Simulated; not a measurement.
# Au4Se8Nd4, a composed functional: a self-consistent calculation at fixed positions

Program: an electronic-structure code (development build), plane waves with its own PAW datasets. The cell is a known structure type with other elements put in, at an estimated volume. It was generated, and needn't be a real material.

## Input

Lengths are in Å, energies in eV and positions fractional. Keys for the starting density, mixing and convergence are left out.

```yaml
crystal:
  lattice:
    - [7.149443, 0.0, 0.0]
    - [0.0, 8.563788, 0.0]
    - [-1.806393, 0.0, 6.63489]
  atoms:
    - { symbol: Au, position: [0.2176, 0.6311, 0.0087] }
    - { symbol: Au, position: [0.7824, 0.1311, 0.4913] }
    - { symbol: Au, position: [0.7824, 0.3689, 0.9913] }
    - { symbol: Au, position: [0.2176, 0.8689, 0.5087] }
    - { symbol: Se, position: [0.4157, 0.8314, 0.2506] }
    - { symbol: Se, position: [0.5843, 0.3314, 0.2494] }
    - { symbol: Se, position: [0.5843, 0.1686, 0.7494] }
    - { symbol: Se, position: [0.4157, 0.6686, 0.7506] }
    - { symbol: Nd, position: [0.275, 0.366, 0.488] }
    - { symbol: Nd, position: [0.725, 0.866, 0.012] }
    - { symbol: Nd, position: [0.725, 0.634, 0.512] }
    - { symbol: Nd, position: [0.275, 0.134, 0.988] }
    - { symbol: Se, position: [0.9795, 0.5764, 0.2122] }
    - { symbol: Se, position: [0.0205, 0.0764, 0.2878] }
    - { symbol: Se, position: [0.0205, 0.4236, 0.7878] }
    - { symbol: Se, position: [0.9795, 0.9236, 0.7122] }
kpoints:
  mp_grid: { grid: [3, 2, 3], shift: [0.5, 0.0, 0.5] }
magnetization:
  spin_polarized: false
scf:
  occupations: { method: fermi_dirac }
  lower_state_search: "off"
hamiltonian:
  pseudopotentials: { kind: paw }
  xc: { exchange: { rpbe: 0.71, b88: 0.29 }, correlation: pbe }
basis:
  ecutwfc: 420
```

## Result

- Free energy: -125888.0123 eV per cell, -7868.0008 eV per atom (its zero depends on the PAW datasets)
- Energy extrapolated to zero smearing: -125886.6759 eV per cell
- Valence electrons: 260
- k-points at the start of the run: 10
- Spin: not polarised

Electrons near each atom are the smooth valence density's integral over a sphere (radii in Å: Au 1.40, Se 1.40, Nd 1.40). The spheres may overlap, only waves up to 11 Å⁻¹ are summed, and the values aren't ionic charges.

| Atom | Electrons |
|---|---|
| Au 1 | 17.96 |
| Au 2 | 17.96 |
| Au 3 | 17.96 |
| Au 4 | 17.96 |
| Se 5 | 15.15 |
| Se 6 | 15.15 |
| Se 7 | 15.15 |
| Se 8 | 15.15 |
| Nd 9 | 11.49 |
| Nd 10 | 11.49 |
| Nd 11 | 11.49 |
| Nd 12 | 11.49 |
| Se 13 | 15.17 |
| Se 14 | 15.17 |
| Se 15 | 15.17 |
| Se 16 | 15.17 |

Long-wave Fourier components of the smooth valence density, as its integral over the cell times exp(-iG·r), in electrons:

| h k l | d, Å | Re | Im |
|---|---|---|---|
| 1 0 0 | 6.898 | 14.1 | 0.00 |
| 1 1 0 | 5.372 | 36.7 | 0.00 |
| 1 -1 0 | 5.372 | -36.7 | 0.00 |
| 0 1 1 | 5.245 | -27.5 | 0.00 |
| 0 1 -1 | 5.245 | -27.5 | 0.00 |
| 1 1 -1 | 4.668 | -8.30 | 0.00 |
| 1 -1 -1 | 4.668 | -8.30 | 0.00 |
| 0 2 0 | 4.282 | -5.95 | 0.00 |
| 1 1 1 | 3.811 | -35.3 | 0.00 |
| 1 -1 1 | 3.811 | -35.3 | 0.00 |
| 1 2 0 | 3.638 | 49.3 | 0.00 |
| 1 -2 0 | 3.638 | 49.3 | 0.00 |
| 0 2 1 | 3.598 | 2.22 | 0.00 |
| 0 2 -1 | 3.598 | -2.22 | 0.00 |

This state isn't known to be the ground state.
